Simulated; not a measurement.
# KOs4O8, a composed functional: a self-consistent calculation at fixed positions

Program: an electronic-structure code (development build), plane waves with its own PAW datasets. The cell is a known structure type with other elements put in, at an estimated volume. It was generated, and needn't be a real material.

## Input

Lengths are in Å, energies in eV and positions fractional. Keys for the starting density, mixing and convergence are left out.

```yaml
crystal:
  lattice:
    - [0.0, 0.0, 3.159082]
    - [5.039727, -5.039727, 1.579541]
    - [5.039727, 5.039727, -1.579541]
  atoms:
    - { symbol: K, position: [0.5, 0.0, 0.0] }
    - { symbol: Os, position: [0.1664, 0.18473, 0.51753] }
    - { symbol: Os, position: [0.35113, 0.48247, 0.18472] }
    - { symbol: Os, position: [0.8336, 0.81527, 0.48247] }
    - { symbol: Os, position: [0.64887, 0.51753, 0.81528] }
    - { symbol: O, position: [0.5451, 0.2951, 0.3853] }
    - { symbol: O, position: [0.8402, 0.6147, 0.2951] }
    - { symbol: O, position: [0.4549, 0.7049, 0.6147] }
    - { symbol: O, position: [0.1598, 0.3853, 0.7049] }
    - { symbol: O, position: [0.7968, 0.0516, 0.6452] }
    - { symbol: O, position: [0.8484, 0.3548, 0.0516] }
    - { symbol: O, position: [0.2032, 0.9484, 0.3548] }
    - { symbol: O, position: [0.1516, 0.6452, 0.9484] }
kpoints:
  mp_grid: { grid: [6, 3, 3], shift: [0.0, 0.5, 0.5] }
magnetization:
  spin_polarized: false
scf:
  occupations: { method: fermi_dirac }
  lower_state_search: "off"
hamiltonian:
  pseudopotentials: { kind: paw }
  xc: { exchange: r2scan, correlation: pbesol }
total_charge: 2
basis:
  ecutwfc: 500
```

## Result

- Free energy: -51764.6682 eV per cell, -3981.8976 eV per atom (its zero depends on the PAW datasets)
- Energy extrapolated to zero smearing: -51764.5076 eV per cell
- Valence electrons: 119
- k-points at the start of the run: 28
- Spin: not polarised

Electrons near each atom are the smooth valence density's integral over a sphere (radii in Å: K 1.40, Os 1.40, O 0.95). The spheres may overlap, only waves up to 11 Å⁻¹ are summed, and the values aren't ionic charges.

| Atom | Electrons |
|---|---|
| K 1 | 7.78 |
| Os 2 | 15.08 |
| Os 3 | 15.08 |
| Os 4 | 15.08 |
| Os 5 | 15.08 |
| O 6 | 5.77 |
| O 7 | 5.77 |
| O 8 | 5.77 |
| O 9 | 5.77 |
| O 10 | 5.72 |
| O 11 | 5.72 |
| O 12 | 5.72 |
| O 13 | 5.72 |

Long-wave Fourier components of the smooth valence density, as its integral over the cell times exp(-iG·r), in electrons:

| h k l | d, Å | Re | Im |
|---|---|---|---|
| 0 0 1 | 7.127 | -16.8 | 0.00 |
| 0 1 0 | 7.127 | -16.8 | 0.00 |
| 0 1 1 | 5.040 | -20.9 | 0.00 |
| 0 1 -1 | 5.040 | -20.9 | 0.00 |
| 0 0 2 | 3.564 | 10.3 | 0.00 |
| 0 2 0 | 3.564 | 10.3 | 0.00 |
| 0 1 2 | 3.187 | 17.0 | 0.00 |
| 0 1 -2 | 3.187 | 31.2 | 0.00 |
| 0 2 1 | 3.187 | 31.2 | 0.00 |
| 0 2 -1 | 3.187 | 17.0 | 0.00 |
| 1 0 0 | 3.014 | -2.72 | 0.00 |
| 1 0 -1 | 3.014 | -2.72 | 0.00 |
| 1 1 0 | 3.014 | -2.72 | 0.00 |
| 1 1 -1 | 3.014 | -2.72 | 0.00 |

This state isn't known to be the ground state.
